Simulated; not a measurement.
# CoO2H2, PBEsol with spin-orbit coupling: a self-consistent calculation at fixed positions

Program: an electronic-structure code (development build), plane waves with its own PAW datasets. The cell is a known structure type with other elements put in, then strained and with its atoms displaced. It was generated, and needn't be a real material.

## Input

Lengths are in Å, energies in eV and positions fractional. Keys for the starting density, mixing and convergence are left out.

```yaml
crystal:
  lattice:
    - [3.111551, -0.038709, -0.058886]
    - [-1.589298, 2.738217, -0.048653]
    - [-0.086743, -0.132838, 4.798603]
  atoms:
    - { symbol: Co, position: [0.019086, 0.022968, 0.995402], spin: 3, spin_axis: [-0.01807, -0.02767, 0.99945] }
    - { symbol: O, position: [0.369676, 0.681877, 0.213521] }
    - { symbol: O, position: [0.653902, 0.372267, 0.794799] }
    - { symbol: H, position: [0.304075, 0.661964, 0.462258] }
    - { symbol: H, position: [0.697916, 0.358325, 0.542914] }
kpoints:
  mp_grid: { grid: [7, 7, 4], shift: [0.0, 0.0, 0.0] }
magnetization:
  noncollinear: true
  spin_orbit: true
scf:
  occupations: { method: fermi_dirac }
hamiltonian:
  pseudopotentials: { kind: paw_fr }
  xc: pbesol
basis:
  ecutwfc: 420
```

## Result

- Free energy: -6243.5958 eV per cell, -1248.7192 eV per atom (its zero depends on the PAW datasets)
- Energy extrapolated to zero smearing: -6243.5272 eV per cell
- Valence electrons: 31
- k-points at the start of the run: 196
- Spin: spinor wavefunctions
- Total spin moment of the cell: about (0.2, 1.7, 2.2) μB

Electrons near each atom are the smooth valence density's integral over a sphere (radii in Å: Co 1.39, O 0.95, H 0.66). The spheres may overlap, only waves up to 11 Å⁻¹ are summed, and the values aren't ionic charges. The spin moments are the program's own, under a smooth weight round each atom that overlaps its neighbours', so an atom can show some of a neighbour's spin and they needn't add up to the total.

| Atom | Electrons | Spin moment (x, y, z), μB |
|---|---|---|
| Co 1 | 16.78 | 0.18, 1.42, 1.89 |
| O 2 | 5.65 | 0.03, 0.19, 0.26 |
| O 3 | 5.67 | 0.03, 0.22, 0.29 |
| H 4 | 0.61 | 0.01, 0.05, 0.07 |
| H 5 | 0.61 | 0.01, 0.05, 0.07 |

Long-wave Fourier components of the smooth valence density, as the integral over the cell of the density times exp(-iG·r), in electrons:

| h k l | d, Å | Re | Im |
|---|---|---|---|
| 0 0 1 | 4.790 | 16.1 | 0.37 |
| 1 -1 0 | 2.729 | 8.98 | 0.03 |
| 0 1 0 | 2.715 | 6.65 | -0.89 |
| 1 0 0 | 2.668 | 6.29 | -1.02 |
| 0 1 -1 | 2.422 | 4.20 | -0.92 |
| 0 0 2 | 2.395 | 5.05 | 0.96 |
| 1 0 -1 | 2.393 | 15.7 | -1.84 |
| 1 -1 -1 | 2.376 | 3.91 | -0.93 |
| 1 -1 1 | 2.367 | 17.6 | 1.04 |
| 0 1 1 | 2.306 | 15.8 | -2.19 |
| 1 0 1 | 2.273 | 4.29 | -0.34 |
| 0 1 -2 | 1.849 | 9.22 | -1.85 |
| 1 0 -2 | 1.839 | 13.2 | -1.69 |
| 1 -1 -2 | 1.804 | 7.64 | -0.46 |

This state isn't known to be the ground state.
